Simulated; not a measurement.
# Cs2S4Ag6, RPBE: a self-consistent calculation at fixed positions

Program: an electronic-structure code (development build), plane waves with its own PAW datasets. The cell is strained, with displaced atoms. It was generated, and needn't be a real material.

## Input

Lengths are in Å, energies in eV and positions fractional. Keys for the starting density, mixing and convergence are left out.

```yaml
crystal:
  lattice:
    - [0.018661, 4.274945, -0.03802]
    - [8.094226, -2.102578, 0.112167]
    - [3.420522, 0.087804, -8.048954]
  atoms:
    - { symbol: Cs, position: [0.147822, 0.255361, 0.967066] }
    - { symbol: Cs, position: [0.84319, 0.710596, 0.041743] }
    - { symbol: S, position: [0.261208, 0.431045, 0.300372] }
    - { symbol: S, position: [0.828079, 0.606896, 0.702713] }
    - { symbol: Ag, position: [0.617942, 0.227446, 0.357444] }
    - { symbol: Ag, position: [0.41565, 0.825387, 0.651982] }
    - { symbol: Ag, position: [0.753905, 0.405907, 0.543018] }
    - { symbol: Ag, position: [0.299684, 0.651851, 0.379971] }
    - { symbol: Ag, position: [0.01665, 0.127299, 0.605205] }
    - { symbol: Ag, position: [0.939983, 0.880174, 0.43747] }
    - { symbol: S, position: [0.487198, 0.016948, 0.77747] }
    - { symbol: S, position: [0.493968, 0.94001, 0.223933] }
kpoints:
  mp_grid: { grid: [5, 3, 3], shift: [0.5, 0.0, 0.5] }
magnetization:
  spin_polarized: false
scf:
  occupations: { method: fermi_dirac }
  lower_state_search: "off"
hamiltonian:
  pseudopotentials: { kind: paw }
  xc: rpbe
basis:
  ecutwfc: 420
```

## Result

- Free energy: -60576.3794 eV per cell, -5048.0316 eV per atom (its zero depends on the PAW datasets)
- Energy extrapolated to zero smearing: -60576.3773 eV per cell
- Valence electrons: 156
- k-points at the start of the run: 23
- Spin: not polarised

Electrons near each atom are the smooth valence density's integral over a sphere (radii in Å: Cs 1.40, S 1.32, Ag 1.40). The spheres may overlap, only waves up to 11 Å⁻¹ are summed, and the values aren't ionic charges.

| Atom | Electrons |
|---|---|
| Cs 1 | 6.72 |
| Cs 2 | 6.75 |
| S 3 | 5.50 |
| S 4 | 5.30 |
| Ag 5 | 18.05 |
| Ag 6 | 18.23 |
| Ag 7 | 18.11 |
| Ag 8 | 18.48 |
| Ag 9 | 18.08 |
| Ag 10 | 18.06 |
| S 11 | 5.44 |
| S 12 | 5.39 |

Long-wave Fourier components of the smooth valence density, as the integral over the cell of the density times exp(-iG·r), in electrons:

| h k l | d, Å | Re | Im |
|---|---|---|---|
| 0 0 1 | 8.087 | -68.9 | -3.03 |
| 0 1 0 | 7.495 | 10.1 | 4.52 |
| 0 1 1 | 6.977 | -4.78 | 10.8 |
| 0 1 -1 | 4.680 | -2.20 | -10.8 |
| 0 1 2 | 4.309 | -6.37 | -14.2 |
| 1 0 0 | 4.112 | -0.10 | 6.59 |
| 1 -1 0 | 4.109 | -14.5 | 1.97 |
| 0 0 2 | 4.043 | 14.4 | 3.47 |
| 0 2 1 | 4.036 | 0.63 | -3.01 |
| 1 0 1 | 3.860 | -5.27 | -2.61 |
| 1 -1 -1 | 3.799 | 14.8 | -1.38 |
| 0 2 0 | 3.747 | -19.8 | 6.57 |
| 1 -1 1 | 3.541 | 7.45 | 4.31 |
| 1 0 -1 | 3.497 | -2.72 | -15.5 |

This state isn't known to be the ground state.
